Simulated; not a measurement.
# O8C4AuLi, a composed functional: a self-consistent calculation at fixed positions

Program: an electronic-structure code (development build), plane waves with its own PAW datasets. The cell is a known structure type with other elements put in, at an estimated volume. It was generated, and needn't be a real material.

## Input

Lengths are in Å, energies in eV and positions fractional. Keys for the starting density, mixing and convergence are left out.

```yaml
crystal:
  lattice:
    - [-4.705867, 0.0, 0.0]
    - [0.0, -4.70089, 0.0]
    - [0.0, 2.350445, 5.085206]
  atoms:
    - { symbol: O, position: [0.747, 0.7532, 0.0] }
    - { symbol: O, position: [0.253, 0.2468, 0.0] }
    - { symbol: O, position: [0.747, 0.2468, 0.0] }
    - { symbol: O, position: [0.253, 0.7532, 0.0] }
    - { symbol: C, position: [0.0, 0.14907, 0.29814] }
    - { symbol: C, position: [0.0, 0.85093, 0.70186] }
    - { symbol: C, position: [0.5, 0.35036, 0.70072] }
    - { symbol: C, position: [0.5, 0.64964, 0.29928] }
    - { symbol: Au, position: [0.5, 0.0, 0.0] }
    - { symbol: O, position: [0.7508, 0.0, 0.5] }
    - { symbol: O, position: [0.2492, 0.5, 0.5] }
    - { symbol: O, position: [0.2492, 0.0, 0.5] }
    - { symbol: O, position: [0.7508, 0.5, 0.5] }
    - { symbol: Li, position: [0.0, 0.5, 0.0] }
kpoints:
  mp_grid: { grid: [4, 4, 4], shift: [0.0, 0.0, 0.5] }
magnetization:
  spin_polarized: false
scf:
  occupations: { method: gaussian, width: 0.037 }
  lower_state_search: "off"
hamiltonian:
  pseudopotentials: { kind: paw }
  xc: { exchange: r2scan, correlation: pbesol }
basis:
  ecutwfc: 500
```

## Result

- Free energy: -18901.4659 eV per cell, -1350.1047 eV per atom (its zero depends on the PAW datasets)
- Energy extrapolated to zero smearing: -18901.4626 eV per cell
- Valence electrons: 86
- k-points at the start of the run: 18
- Spin: not polarised

Electrons near each atom are the smooth valence density's integral over a sphere (radii in Å: O 0.95, C 1.06, Au 1.40, Li 1.40). The spheres may overlap, only waves up to 11 Å⁻¹ are summed, and the values aren't ionic charges.

| Atom | Electrons |
|---|---|
| O 1 | 6.01 |
| O 2 | 6.01 |
| O 3 | 6.01 |
| O 4 | 6.01 |
| C 5 | 3.04 |
| C 6 | 3.04 |
| C 7 | 3.05 |
| C 8 | 3.05 |
| Au 9 | 21.55 |
| O 10 | 5.49 |
| O 11 | 5.49 |
| O 12 | 5.49 |
| O 13 | 5.49 |
| Li 14 | 6.41 |

Long-wave Fourier components of the smooth valence density, as its integral over the cell times exp(-iG·r), in electrons:

| h k l | d, Å | Re | Im |
|---|---|---|---|
| 0 0 1 | 5.085 | 14.5 | 0.00 |
| 1 0 0 | 4.706 | -12.9 | 0.00 |
| 0 1 0 | 4.267 | 12.5 | 0.00 |
| 0 1 -1 | 4.267 | 12.5 | 0.00 |
| 1 0 1 | 3.454 | -11.0 | 0.00 |
| 1 0 -1 | 3.454 | -11.0 | 0.00 |
| 1 1 0 | 3.161 | -8.66 | 0.00 |
| 1 1 -1 | 3.161 | -8.66 | 0.00 |
| 1 -1 0 | 3.161 | -8.66 | 0.00 |
| 1 -1 1 | 3.161 | -8.66 | 0.00 |
| 0 1 1 | 2.750 | 8.95 | 0.00 |
| 0 1 -2 | 2.750 | 8.95 | 0.00 |
| 0 0 2 | 2.543 | 37.1 | 0.00 |
| 1 1 1 | 2.374 | -16.0 | 0.00 |

This state isn't known to be the ground state.
